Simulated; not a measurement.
# K4P4Na2In2, PBE with spin-orbit coupling: a self-consistent calculation at fixed positions

Program: an electronic-structure code (development build), plane waves with its own PAW datasets. The cell matches entry 8104515 of the Crystallography Open Database, at 1.030 times its volume per atom.

## Input

Lengths are in Å, energies in eV and positions fractional. Keys for the starting density, mixing and convergence are left out.

```yaml
crystal:
  lattice:
    - [0.0, 0.0, 6.692069]
    - [6.713881, 0.0, 0.0]
    - [3.356941, 7.520839, -3.346034]
  atoms:
    - { symbol: K, position: [0.82266, 0.41528, 0.64532] }
    - { symbol: K, position: [0.17734, 0.58472, 0.35468] }
    - { symbol: K, position: [0.67734, 0.0606, 0.35468] }
    - { symbol: K, position: [0.32266, 0.9394, 0.64532] }
    - { symbol: P, position: [0.59868, 0.6155, 0.19736] }
    - { symbol: P, position: [0.40132, 0.3845, 0.80264] }
    - { symbol: P, position: [0.90132, 0.81286, 0.80264] }
    - { symbol: P, position: [0.09868, 0.18714, 0.19736] }
    - { symbol: Na, position: [0.25, 0.0, 0.0] }
    - { symbol: Na, position: [0.75, 0.0, 0.0] }
    - { symbol: In, position: [0.75, 0.5, 0.0] }
    - { symbol: In, position: [0.25, 0.5, 0.0] }
kpoints:
  mp_grid: { grid: [3, 3, 3], shift: [0.0, 0.0, 0.0] }
magnetization:
  noncollinear: true
  spin_orbit: true
scf:
  occupations: { method: fermi_dirac, width: 0.0138 }
hamiltonian:
  pseudopotentials: { kind: paw_fr }
  xc: pbe
basis:
  ecutwfc: 420
```

## Result

- Free energy: -23351.6813 eV per cell, -1945.9734 eV per atom (its zero depends on the PAW datasets)
- Energy extrapolated to zero smearing: -23351.6813 eV per cell
- Valence electrons: 100
- k-points at the start of the run: 27 (the crystal's symmetry wasn't imposed)
- Spin: spinor wavefunctions, with every site's spin moment under 0.01 μB

Electrons near each atom are the smooth valence density's integral over a sphere (radii in Å: K 1.40, P 1.39, Na 1.40, In 1.40). The spheres may overlap, only waves up to 11 Å⁻¹ are summed, and the values aren't ionic charges.

| Atom | Electrons |
|---|---|
| K 1 | 7.83 |
| K 2 | 7.83 |
| K 3 | 7.83 |
| K 4 | 7.83 |
| P 5 | 4.38 |
| P 6 | 4.38 |
| P 7 | 4.38 |
| P 8 | 4.38 |
| Na 9 | 8.33 |
| Na 10 | 8.33 |
| In 11 | 11.49 |
| In 12 | 11.49 |

Long-wave Fourier components of the smooth valence density, as its integral over the cell times exp(-iG·r), in electrons:

| h k l | d, Å | Re | Im |
|---|---|---|---|
| 0 0 1 | 7.521 | 26.6 | 0.00 |
| 0 1 1 | 6.131 | -7.98 | 0.00 |
| 0 1 0 | 6.131 | -7.98 | 0.00 |
| 0 1 2 | 4.017 | -4.61 | 0.00 |
| 0 1 -1 | 4.017 | -4.61 | 0.00 |
| 1 1 1 | 4.010 | 8.51 | 0.00 |
| 1 -1 0 | 4.010 | -8.51 | 0.00 |
| 1 -1 -2 | 4.010 | 8.51 | 0.00 |
| 1 1 -1 | 4.010 | -8.51 | 0.00 |
| 0 0 2 | 3.760 | 17.4 | 0.00 |
| 0 2 1 | 3.357 | 0.34 | 0.00 |
| 2 0 -1 | 3.346 | 1.09 | 0.00 |
| 0 2 2 | 3.065 | 39.0 | 0.00 |
| 0 2 0 | 3.065 | 39.0 | 0.00 |

This state isn't known to be the ground state.
